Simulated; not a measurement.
# BrNC7H4, a composed functional: a self-consistent calculation at fixed positions

Program: an electronic-structure code (development build), plane waves with its own PAW datasets. The cell is strained, with displaced atoms. It was generated, and needn't be a real material.

## Input

Lengths are in Å, energies in eV and positions fractional. Keys for the starting density, mixing and convergence are left out.

```yaml
crystal:
  lattice:
    - [4.902995, 4.348334, 0.002212]
    - [4.776462, -4.208127, -0.021351]
    - [0.096646, -0.009909, -3.98329]
  atoms:
    - { symbol: Br, position: [0.099165, 0.098195, 0.5862] }
    - { symbol: "N", position: [0.427845, 0.422261, 0.780763] }
    - { symbol: C, position: [0.669262, 0.665577, 0.05567] }
    - { symbol: C, position: [0.589451, 0.869014, 0.144485] }
    - { symbol: C, position: [0.874306, 0.592925, 0.142098] }
    - { symbol: H, position: [0.448137, 0.927412, 0.060008] }
    - { symbol: H, position: [0.925779, 0.451378, 0.059247] }
    - { symbol: C, position: [0.716053, 0.004695, 0.315031] }
    - { symbol: C, position: [0.999502, 0.718509, 0.305821] }
    - { symbol: H, position: [0.660836, 0.165361, 0.356769] }
    - { symbol: H, position: [0.161895, 0.657005, 0.361035] }
    - { symbol: C, position: [0.923083, 0.923014, 0.380667] }
    - { symbol: C, position: [0.528027, 0.531001, 0.906304] }
kpoints:
  mp_grid: { grid: [3, 3, 5], shift: [0.5, 0.5, 0.0] }
magnetization:
  spin_polarized: false
scf:
  occupations: { method: fermi_dirac }
  lower_state_search: "off"
hamiltonian:
  pseudopotentials: { kind: paw }
  xc: { exchange: { rpw86: 0.43, b88: 0.57 }, correlation: pbesol }
basis:
  ecutwfc: 420
```

## Result

- Free energy: -5037.6614 eV per cell, -387.5124 eV per atom (its zero depends on the PAW datasets)
- Energy extrapolated to zero smearing: -5037.6614 eV per cell
- Valence electrons: 44
- k-points at the start of the run: 23
- Spin: not polarised

Electrons near each atom are the smooth valence density's integral over a sphere (radii in Å: Br 1.40, N 1.02, C 1.06, H 0.66). The spheres may overlap, only waves up to 11 Å⁻¹ are summed, and the values aren't ionic charges.

| Atom | Electrons |
|---|---|
| Br 1 | 6.19 |
| N 2 | 5.31 |
| C 3 | 4.74 |
| C 4 | 4.67 |
| C 5 | 4.77 |
| H 6 | 0.97 |
| H 7 | 1.02 |
| C 8 | 4.57 |
| C 9 | 4.71 |
| H 10 | 0.91 |
| H 11 | 0.84 |
| C 12 | 4.52 |
| C 13 | 4.94 |

Long-wave Fourier components of the smooth valence density, as its integral over the cell times exp(-iG·r), in electrons:

| h k l | d, Å | Re | Im |
|---|---|---|---|
| 1 0 0 | 6.503 | 0.75 | 7.88 |
| 0 1 0 | 6.316 | 0.72 | 7.76 |
| 1 1 0 | 4.837 | -0.80 | 2.79 |
| 1 -1 0 | 4.277 | 12.0 | -0.24 |
| 0 0 1 | 3.983 | 2.05 | -6.96 |
| 1 0 1 | 3.417 | 0.10 | -1.75 |
| 0 1 1 | 3.402 | -0.06 | -1.44 |
| 1 0 -1 | 3.377 | -17.5 | 10.0 |
| 0 1 -1 | 3.337 | -17.7 | 10.0 |
| 2 0 0 | 3.252 | 7.27 | -2.16 |
| 0 2 0 | 3.158 | 6.70 | -2.19 |
| 1 1 1 | 3.115 | -0.72 | 2.71 |
| 2 1 0 | 3.047 | -2.35 | -4.14 |
| 1 1 -1 | 3.036 | -8.12 | -12.6 |

This state isn't known to be the ground state.
